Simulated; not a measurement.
# ScAu4Hg8, PBE: a self-consistent calculation at fixed positions

Program: an electronic-structure code (development build), plane waves with its own PAW datasets. The cell is a known structure type with other elements put in, then strained and with its atoms displaced. It was generated, and needn't be a real material.

## Input

Lengths are in Å, energies in eV and positions fractional. Keys for the starting density, mixing and convergence are left out.

```yaml
crystal:
  lattice:
    - [-0.00216, 0.063324, 6.083725]
    - [5.256153, -5.164685, 2.985125]
    - [5.301535, 5.207907, -2.988868]
  atoms:
    - { symbol: Sc, position: [0.965721, 0.99922, 0.984506] }
    - { symbol: Au, position: [0.476896, 0.994009, 0.488704] }
    - { symbol: Au, position: [0.518589, 0.494151, 0.97811] }
    - { symbol: Au, position: [0.98576, 0.977028, 0.469136] }
    - { symbol: Au, position: [0.995571, 0.512432, 0.043325] }
    - { symbol: Hg, position: [0.499137, 0.820204, 0.756846] }
    - { symbol: Hg, position: [0.26815, 0.22449, 0.75401] }
    - { symbol: Hg, position: [0.46606, 0.247363, 0.208154] }
    - { symbol: Hg, position: [0.755498, 0.798821, 0.206941] }
    - { symbol: Hg, position: [0.015111, 0.361468, 0.340764] }
    - { symbol: Hg, position: [0.366846, 0.683583, 0.356221] }
    - { symbol: Hg, position: [0.996231, 0.66705, 0.657756] }
    - { symbol: Hg, position: [0.636807, 0.343519, 0.670273] }
kpoints:
  mp_grid: { grid: [4, 3, 3], shift: [0.0, 0.0, 0.0] }
magnetization:
  spin_polarized: false
scf:
  occupations: { method: fermi_dirac }
  lower_state_search: "off"
hamiltonian:
  pseudopotentials: { kind: paw }
  xc: pbe
basis:
  ecutwfc: 420
```

## Result

- Free energy: -165238.2646 eV per cell, -12710.6357 eV per atom (its zero depends on the PAW datasets)
- Energy extrapolated to zero smearing: -165238.1362 eV per cell
- Valence electrons: 247
- k-points at the start of the run: 19
- Spin: not polarised

Electrons near each atom are the smooth valence density's integral over a sphere (radii in Å: Sc 1.40, Au 1.40, Hg 1.40). The spheres may overlap, only waves up to 11 Å⁻¹ are summed, and the values aren't ionic charges.

| Atom | Electrons |
|---|---|
| Sc 1 | 9.12 |
| Au 2 | 17.77 |
| Au 3 | 17.68 |
| Au 4 | 17.74 |
| Au 5 | 17.76 |
| Hg 6 | 18.55 |
| Hg 7 | 18.49 |
| Hg 8 | 18.49 |
| Hg 9 | 18.58 |
| Hg 10 | 18.50 |
| Hg 11 | 18.50 |
| Hg 12 | 18.46 |
| Hg 13 | 18.48 |

Long-wave Fourier components of the smooth valence density, as its integral over the cell times exp(-iG·r), in electrons:

| h k l | d, Å | Re | Im |
|---|---|---|---|
| 0 0 1 | 7.452 | -20.1 | -3.08 |
| 0 1 0 | 7.391 | -12.5 | 4.93 |
| 1 0 0 | 5.303 | -14.8 | -1.19 |
| 0 1 1 | 5.279 | -30.5 | -3.15 |
| 1 0 -1 | 5.272 | -9.51 | 22.3 |
| 1 1 0 | 5.269 | -23.6 | 7.73 |
| 0 1 -1 | 5.217 | -36.1 | -8.62 |
| 1 1 -1 | 5.208 | -13.6 | 1.11 |
| 1 0 1 | 3.749 | 3.16 | -1.23 |
| 1 1 1 | 3.748 | 5.51 | 10.2 |
| 1 -1 -1 | 3.735 | 2.05 | -1.32 |
| 1 -1 0 | 3.735 | 6.54 | -7.00 |
| 0 0 2 | 3.726 | -18.8 | -5.84 |
| 1 0 -2 | 3.716 | 0.92 | 6.66 |

This state isn't known to be the ground state.
